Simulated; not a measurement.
# WCu2S4, r2SCAN: a self-consistent calculation at fixed positions

Program: an electronic-structure code (development build), plane waves with its own PAW datasets. The cell matches entry 7117863 of the Crystallography Open Database, at 1.043 times its volume per atom.

## Input

Lengths are in Å, energies in eV and positions fractional. Keys for the starting density, mixing and convergence are left out.

```yaml
crystal:
  lattice:
    - [-2.76072738, 2.76072738, 5.10571385]
    - [2.76072738, -2.76072738, 5.10571385]
    - [2.76072738, 2.76072738, -5.10571385]
  atoms:
    - { symbol: W, position: [0.0, 0.0, 0.0] }
    - { symbol: Cu, position: [0.0, 0.5, 0.5] }
    - { symbol: Cu, position: [0.5, 0.0, 0.5] }
    - { symbol: S, position: [0.357, 0.357, 0.4762] }
    - { symbol: S, position: [0.643, 0.1192, 0.0] }
    - { symbol: S, position: [0.8808, 0.8808, 0.5238] }
    - { symbol: S, position: [0.1192, 0.643, 0.0] }
kpoints:
  mp_grid: { grid: [4, 4, 5], shift: [0.5, 0.5, 0.0] }
magnetization:
  spin_polarized: false
scf:
  occupations: { method: fermi_dirac, width: 0.0817 }
hamiltonian:
  pseudopotentials: { kind: paw }
  xc: r2scan
basis:
  ecutwfc: 500
```

## Result

- Free energy: -27286.7922 eV per cell, -3898.1132 eV per atom (its zero depends on the PAW datasets)
- Energy extrapolated to zero smearing: -27286.7922 eV per cell
- Valence electrons: 76
- k-points at the start of the run: 26
- Spin: not polarised

Electrons near each atom are the smooth valence density's integral over a sphere (radii in Å: W 1.40, Cu 1.40, S 1.32). The spheres may overlap, only waves up to 11 Å⁻¹ are summed, and the values aren't ionic charges.

| Atom | Electrons |
|---|---|
| W 1 | 12.88 |
| Cu 2 | 18.89 |
| Cu 3 | 18.89 |
| S 4 | 5.51 |
| S 5 | 5.51 |
| S 6 | 5.51 |
| S 7 | 5.51 |

Long-wave Fourier components of the smooth valence density, as its integral over the cell times exp(-iG·r), in electrons:

| h k l | d, Å | Re | Im |
|---|---|---|---|
| 1 1 -1 | 5.106 | 46.4 | 0.00 |
| 0 1 0 | 4.857 | 11.5 | 0.00 |
| 0 1 -1 | 4.857 | 11.5 | 0.00 |
| 1 0 0 | 4.857 | 11.5 | 0.00 |
| 1 0 -1 | 4.857 | 11.5 | 0.00 |
| 0 0 1 | 3.904 | -22.7 | 0.00 |
| 1 -1 0 | 3.904 | -22.7 | 0.00 |
| 0 2 -1 | 3.101 | -22.0 | -10.9 |
| 1 1 0 | 3.101 | -22.0 | 10.9 |
| 1 1 -2 | 3.101 | -22.0 | 10.9 |
| 2 0 -1 | 3.101 | -22.0 | -10.9 |
| 1 2 -2 | 2.897 | 6.47 | 0.00 |
| 1 2 -1 | 2.897 | 6.47 | 0.00 |
| 2 1 -2 | 2.897 | 6.47 | 0.00 |

This state isn't known to be the ground state.
